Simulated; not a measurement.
# Si2Ca4Ir4, PBE: a self-consistent calculation at fixed positions

Program: an electronic-structure code (development build), plane waves with its own PAW datasets. The cell is strained, with displaced atoms. It was generated, and needn't be a real material.

## Input

Lengths are in Å, energies in eV and positions fractional. Keys for the starting density, mixing and convergence are left out.

```yaml
crystal:
  lattice:
    - [4.742925, 2.906346, 0.232254]
    - [4.728333, -2.882156, 0.167109]
    - [0.972506, -0.077123, -7.1273]
  atoms:
    - { symbol: Si, position: [0.53226, 0.466536, 0.778183] }
    - { symbol: Si, position: [0.449594, 0.493058, 0.237417] }
    - { symbol: Ca, position: [0.747893, 0.98871, 0.137563] }
    - { symbol: Ca, position: [0.043391, 0.231694, 0.395953] }
    - { symbol: Ca, position: [0.253064, 0.004454, 0.899867] }
    - { symbol: Ca, position: [0.960559, 0.737865, 0.647976] }
    - { symbol: Ir, position: [0.758849, 0.557918, 0.963265] }
    - { symbol: Ir, position: [0.511184, 0.246173, 0.488882] }
    - { symbol: Ir, position: [0.161499, 0.537239, 0.01862] }
    - { symbol: Ir, position: [0.450285, 0.809202, 0.496616] }
kpoints:
  mp_grid: { grid: [4, 4, 3], shift: [0.5, 0.5, 0.0] }
magnetization:
  spin_polarized: false
scf:
  occupations: { method: fermi_dirac }
  lower_state_search: "off"
hamiltonian:
  pseudopotentials: { kind: paw }
  xc: pbe
basis:
  ecutwfc: 420
```

## Result

- Free energy: -56283.0812 eV per cell, -5628.3081 eV per atom (its zero depends on the PAW datasets)
- Energy extrapolated to zero smearing: -56283.0237 eV per cell
- Valence electrons: 116
- k-points at the start of the run: 24
- Spin: not polarised

Electrons near each atom are the smooth valence density's integral over a sphere (radii in Å: Si 1.40, Ca 1.40, Ir 1.40). The spheres may overlap, only waves up to 11 Å⁻¹ are summed, and the values aren't ionic charges.

| Atom | Electrons |
|---|---|
| Si 1 | 3.97 |
| Si 2 | 4.22 |
| Ca 3 | 8.73 |
| Ca 4 | 8.77 |
| Ca 5 | 8.64 |
| Ca 6 | 8.66 |
| Ir 7 | 16.55 |
| Ir 8 | 16.29 |
| Ir 9 | 16.52 |
| Ir 10 | 16.05 |

Long-wave Fourier components of the smooth valence density, as its integral over the cell times exp(-iG·r), in electrons:

| h k l | d, Å | Re | Im |
|---|---|---|---|
| 0 0 1 | 7.161 | 0.88 | 0.47 |
| 1 0 0 | 4.950 | -9.31 | -1.73 |
| 0 1 0 | 4.917 | -10.3 | 7.01 |
| 1 1 0 | 4.719 | -9.98 | 1.04 |
| 0 1 1 | 4.188 | -30.3 | 6.30 |
| 1 0 1 | 4.131 | 23.8 | 5.94 |
| 1 1 1 | 4.121 | -1.46 | -0.32 |
| 1 0 -1 | 4.016 | 20.0 | 2.18 |
| 0 1 -1 | 3.932 | -8.70 | 12.8 |
| 1 1 -1 | 3.781 | -11.6 | 2.57 |
| 0 0 2 | 3.580 | 42.4 | 4.88 |
| 0 1 2 | 2.992 | 0.89 | 0.85 |
| 1 1 2 | 2.990 | 18.4 | -4.75 |
| 1 0 2 | 2.943 | -4.57 | -7.91 |

This state isn't known to be the ground state.
